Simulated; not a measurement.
# W3Ge9, a composed functional: a self-consistent calculation at fixed positions

Program: an electronic-structure code (development build), plane waves with its own PAW datasets. The cell is a known structure type with other elements put in, at an estimated volume. It was generated, and needn't be a real material.

## Input

Lengths are in Å, energies in eV and positions fractional. Keys for the starting density, mixing and convergence are left out.

```yaml
crystal:
  lattice:
    - [4.43114, 7.67495603, 0.0]
    - [-4.43114, 7.67495603, 0.0]
    - [0.0, 0.0, 4.73472662]
  atoms:
    - { symbol: W, position: [0.5, 0.5, 0.0] }
    - { symbol: W, position: [0.5, 0.0, 0.0] }
    - { symbol: W, position: [0.0, 0.5, 0.0] }
    - { symbol: Ge, position: [0.5, 0.5, 0.5] }
    - { symbol: Ge, position: [0.5, 0.0, 0.5] }
    - { symbol: Ge, position: [0.0, 0.5, 0.5] }
    - { symbol: Ge, position: [0.212, 0.212, 0.0] }
    - { symbol: Ge, position: [0.788, 0.424, 0.0] }
    - { symbol: Ge, position: [0.576, 0.212, 0.0] }
    - { symbol: Ge, position: [0.788, 0.788, 0.0] }
    - { symbol: Ge, position: [0.212, 0.576, 0.0] }
    - { symbol: Ge, position: [0.424, 0.788, 0.0] }
kpoints:
  mp_grid: { grid: [3, 3, 4], shift: [0.0, 0.0, 0.0] }
magnetization:
  spin_polarized: false
scf:
  occupations: { method: fermi_dirac }
  lower_state_search: "off"
hamiltonian:
  pseudopotentials: { kind: paw }
  xc: { exchange: rpbe, correlation: lyp }
basis:
  ecutwfc: 420
```

## Result

- Free energy: -69851.4531 eV per cell, -5820.9544 eV per atom (its zero depends on the PAW datasets)
- Energy extrapolated to zero smearing: -69851.3892 eV per cell
- Valence electrons: 168
- k-points at the start of the run: 9
- Spin: not polarised

Electrons near each atom are the smooth valence density's integral over a sphere (radii in Å: W 1.40, Ge 1.40). The spheres may overlap, only waves up to 11 Å⁻¹ are summed, and the values aren't ionic charges.

| Atom | Electrons |
|---|---|
| W 1 | 13.28 |
| W 2 | 13.28 |
| W 3 | 13.28 |
| Ge 4 | 13.11 |
| Ge 5 | 13.11 |
| Ge 6 | 13.11 |
| Ge 7 | 13.26 |
| Ge 8 | 13.26 |
| Ge 9 | 13.26 |
| Ge 10 | 13.26 |
| Ge 11 | 13.26 |
| Ge 12 | 13.26 |

Long-wave Fourier components of the smooth valence density, as its integral over the cell times exp(-iG·r), in electrons:

| h k l | d, Å | Re | Im |
|---|---|---|---|
| 0 1 0 | 7.675 | -36.6 | 0.00 |
| 1 0 0 | 7.675 | -36.6 | 0.00 |
| 1 1 0 | 7.675 | -36.6 | 0.00 |
| 0 0 1 | 4.735 | 67.8 | 0.00 |
| 1 2 0 | 4.431 | -29.1 | 0.00 |
| 1 -1 0 | 4.431 | -29.1 | 0.00 |
| 2 1 0 | 4.431 | -29.1 | 0.00 |
| 0 1 1 | 4.030 | -7.98 | 0.00 |
| 0 1 -1 | 4.030 | -7.98 | 0.00 |
| 1 0 1 | 4.030 | -7.98 | 0.00 |
| 1 0 -1 | 4.030 | -7.98 | 0.00 |
| 1 1 1 | 4.030 | -7.98 | 0.00 |
| 1 1 -1 | 4.030 | -7.98 | 0.00 |
| 0 2 0 | 3.837 | 35.0 | 0.00 |

This state isn't known to be the ground state.
